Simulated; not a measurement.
# Br4Be2, r2SCAN: a self-consistent calculation at fixed positions

Program: an electronic-structure code (development build), plane waves with its own PAW datasets. The cell is strained, with displaced atoms. It was generated, and needn't be a real material.

## Input

Lengths are in Å, energies in eV and positions fractional. Keys for the starting density, mixing and convergence are left out.

```yaml
crystal:
  lattice:
    - [0.037789, -0.022449, 5.580567]
    - [5.720993, 0.002736, 0.037967]
    - [2.844158, 5.351112, -2.79237]
  atoms:
    - { symbol: Br, position: [0.12028, 0.105069, 0.230361] }
    - { symbol: Br, position: [0.889427, 0.900261, 0.768639] }
    - { symbol: Br, position: [0.387316, 0.313988, 0.777145] }
    - { symbol: Br, position: [0.602709, 0.675451, 0.221475] }
    - { symbol: Be, position: [0.259149, 0.006379, 0.003858] }
    - { symbol: Be, position: [0.744258, 0.990096, 0.000145] }
kpoints:
  mp_grid: { grid: [4, 4, 4], shift: [0.5, 0.0, 0.0] }
magnetization:
  spin_polarized: false
scf:
  occupations: { method: fermi_dirac, width: 0.0206 }
  lower_state_search: "off"
hamiltonian:
  pseudopotentials: { kind: paw }
  xc: r2scan
basis:
  ecutwfc: 500
```

## Result

- Free energy: -11364.9617 eV per cell, -1894.1603 eV per atom (its zero depends on the PAW datasets)
- Energy extrapolated to zero smearing: -11364.9617 eV per cell
- Valence electrons: 32
- k-points at the start of the run: 32
- Spin: not polarised

Electrons near each atom are the smooth valence density's integral over a sphere (radii in Å: Br 1.40, Be 1.31). The spheres may overlap, only waves up to 11 Å⁻¹ are summed, and the values aren't ionic charges.

| Atom | Electrons |
|---|---|
| Br 1 | 6.15 |
| Br 2 | 6.16 |
| Br 3 | 6.21 |
| Br 4 | 6.20 |
| Be 5 | 2.17 |
| Be 6 | 2.02 |

Long-wave Fourier components of the smooth valence density, as its integral over the cell times exp(-iG·r), in electrons:

| h k l | d, Å | Re | Im |
|---|---|---|---|
| 0 0 1 | 5.338 | 5.60 | -0.01 |
| 0 1 1 | 5.045 | 5.51 | 0.38 |
| 0 1 0 | 5.040 | 6.18 | -0.25 |
| 1 0 -1 | 4.962 | -0.09 | -0.48 |
| 1 0 0 | 4.929 | -0.41 | -0.49 |
| 1 1 0 | 4.021 | -0.51 | -0.24 |
| 1 -1 -1 | 3.968 | -0.65 | -0.03 |
| 1 1 -1 | 3.220 | 12.2 | 0.02 |
| 1 1 1 | 3.204 | -12.6 | -0.18 |
| 1 -1 -2 | 3.194 | -12.4 | 0.17 |
| 1 -1 0 | 3.175 | 11.9 | -0.12 |
| 0 1 2 | 3.023 | -0.45 | 0.22 |
| 0 1 -1 | 3.021 | -0.80 | -0.23 |
| 1 0 -2 | 3.011 | -0.33 | 0.17 |

This state isn't known to be the ground state.
